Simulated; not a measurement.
# Mg2Sb2Sr, PBE: a self-consistent calculation at fixed positions

Program: an electronic-structure code (development build), plane waves with its own PAW datasets. The cell is strained, with displaced atoms. It was generated, and needn't be a real material.

## Input

Lengths are in Å, energies in eV and positions fractional. Keys for the starting density, mixing and convergence are left out.

```yaml
crystal:
  lattice:
    - [4.777374, -0.02398, -0.113198]
    - [-2.409454, 4.184874, -0.015553]
    - [-0.188583, -0.138798, 7.788593]
  atoms:
    - { symbol: Mg, position: [0.324491, 0.652842, 0.636413] }
    - { symbol: Mg, position: [0.661576, 0.342963, 0.377509] }
    - { symbol: Sb, position: [0.355221, 0.685359, 0.254957] }
    - { symbol: Sb, position: [0.65838, 0.323908, 0.740904] }
    - { symbol: Sr, position: [0.013269, 0.997159, 0.001945] }
kpoints:
  mp_grid: { grid: [5, 4, 3], shift: [0.0, 0.5, 0.5] }
magnetization:
  spin_polarized: false
scf:
  occupations: { method: fermi_dirac }
  lower_state_search: "off"
hamiltonian:
  pseudopotentials: { kind: paw }
  xc: pbe
basis:
  ecutwfc: 420
```

## Result

- Free energy: -20364.5440 eV per cell, -4072.9088 eV per atom (its zero depends on the PAW datasets)
- Energy extrapolated to zero smearing: -20364.5438 eV per cell
- Valence electrons: 60
- k-points at the start of the run: 30
- Spin: not polarised

Electrons near each atom are the smooth valence density's integral over a sphere (radii in Å: Mg 1.40, Sb 1.40, Sr 1.40). The spheres may overlap, only waves up to 11 Å⁻¹ are summed, and the values aren't ionic charges.

| Atom | Electrons |
|---|---|
| Mg 1 | 8.86 |
| Mg 2 | 8.87 |
| Sb 3 | 13.24 |
| Sb 4 | 13.26 |
| Sr 5 | 7.99 |

Long-wave Fourier components of the smooth valence density, as its integral over the cell times exp(-iG·r), in electrons:

| h k l | d, Å | Re | Im |
|---|---|---|---|
| 0 0 1 | 7.778 | -5.37 | 0.42 |
| 0 1 0 | 4.171 | -12.2 | 0.27 |
| 1 -1 0 | 4.163 | -12.0 | -0.70 |
| 1 0 0 | 4.123 | -14.5 | -0.30 |
| 0 0 2 | 3.889 | -16.4 | -0.63 |
| 1 0 -1 | 3.735 | 18.8 | -1.80 |
| 0 1 -1 | 3.731 | 2.25 | 1.83 |
| 1 -1 -1 | 3.708 | 2.60 | 1.06 |
| 1 -1 1 | 3.634 | 18.7 | -0.58 |
| 0 1 1 | 3.623 | 21.4 | -0.18 |
| 1 0 1 | 3.557 | 4.12 | -0.06 |
| 1 0 -2 | 2.916 | 25.6 | 0.78 |
| 0 1 -2 | 2.896 | 2.05 | -1.41 |
| 1 -1 -2 | 2.877 | 2.17 | -2.15 |

This state isn't known to be the ground state.
